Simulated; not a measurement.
# Sr2Au2Sn2, a composed functional: a self-consistent calculation at fixed positions

Program: an electronic-structure code (development build), plane waves with its own PAW datasets. The cell is a known structure type with other elements put in, at an estimated volume, with no exact symmetry. It was generated, and needn't be a real material.

## Input

Lengths are in Å, energies in eV and positions fractional. Keys for the starting density, mixing and convergence are left out.

```yaml
crystal:
  lattice:
    - [2.37867818, 4.1262283, 0.01056286]
    - [-2.37518567, 4.12421183, 0.00432754]
    - [0.0112831, 0.0155568, 8.79534246]
  atoms:
    - { symbol: Sr, position: [0.316419, 0.353481, 0.240252] }
    - { symbol: Sr, position: [0.624311, 0.695438, 0.757855] }
    - { symbol: Au, position: [0.002522, 0.989303, 0.999091] }
    - { symbol: Au, position: [0.012543, 0.004246, 0.498704] }
    - { symbol: Sn, position: [0.350082, 0.317037, 0.75146] }
    - { symbol: Sn, position: [0.678819, 0.667423, 0.2502] }
kpoints:
  mp_grid: { grid: [3, 3, 1], shift: [0, 0, 0] }
magnetization:
  spin_polarized: false
scf:
  occupations: { method: fermi_dirac, width: 0.114 }
hamiltonian:
  pseudopotentials: { kind: paw }
  xc:
    exchange: pbe
    correlation: pbe
    exx: { coeff: 0.326, omega: 0.154 }
basis:
  ecutwfc: 420
```

## Result

The hybrid ran on the mesh above. Its free energy and density were then corrected to a 5×5×2 mesh, by adding the change that a PBE run showed between the two meshes.

- Free energy: -45457.0920 eV per cell, -7576.1820 eV per atom (its zero depends on the PAW datasets)
- Valence electrons: 86
- k-points at the start of the run: 5
- Spin: not polarised

Electrons near each atom are the smooth valence density's integral over a sphere (radii in Å: Sr 1.40, Au 1.40, Sn 1.40). The spheres may overlap, only waves up to 11 Å⁻¹ are summed, and the values aren't ionic charges.

| Atom | Electrons |
|---|---|
| Sr 1 | 8.25 |
| Sr 2 | 8.27 |
| Au 3 | 17.71 |
| Au 4 | 17.68 |
| Sn 5 | 12.33 |
| Sn 6 | 12.31 |

Long-wave Fourier components of the smooth valence density, as its integral over the cell times exp(-iG·r), in electrons:

| h k l | d, Å | Re | Im |
|---|---|---|---|
| 0 0 1 | 8.795 | 1.09 | -0.04 |
| 0 0 2 | 4.398 | -4.11 | 0.48 |
| 1 1 0 | 4.125 | 12.7 | -0.52 |
| 1 0 0 | 4.120 | 11.9 | -1.75 |
| 0 1 0 | 4.117 | 14.2 | 1.04 |
| 1 1 1 | 3.740 | -6.31 | 3.30 |
| 1 0 1 | 3.737 | 6.76 | -2.63 |
| 0 1 -1 | 3.730 | -7.53 | -1.15 |
| 1 1 -1 | 3.730 | 5.76 | 1.32 |
| 0 1 1 | 3.728 | 6.80 | 3.56 |
| 1 0 -1 | 3.726 | -7.46 | 3.96 |
| 1 1 2 | 3.014 | 37.1 | -0.55 |
| 1 0 2 | 3.013 | 36.2 | -0.84 |
| 0 1 -2 | 3.006 | 35.9 | -0.24 |

This state isn't known to be the ground state.
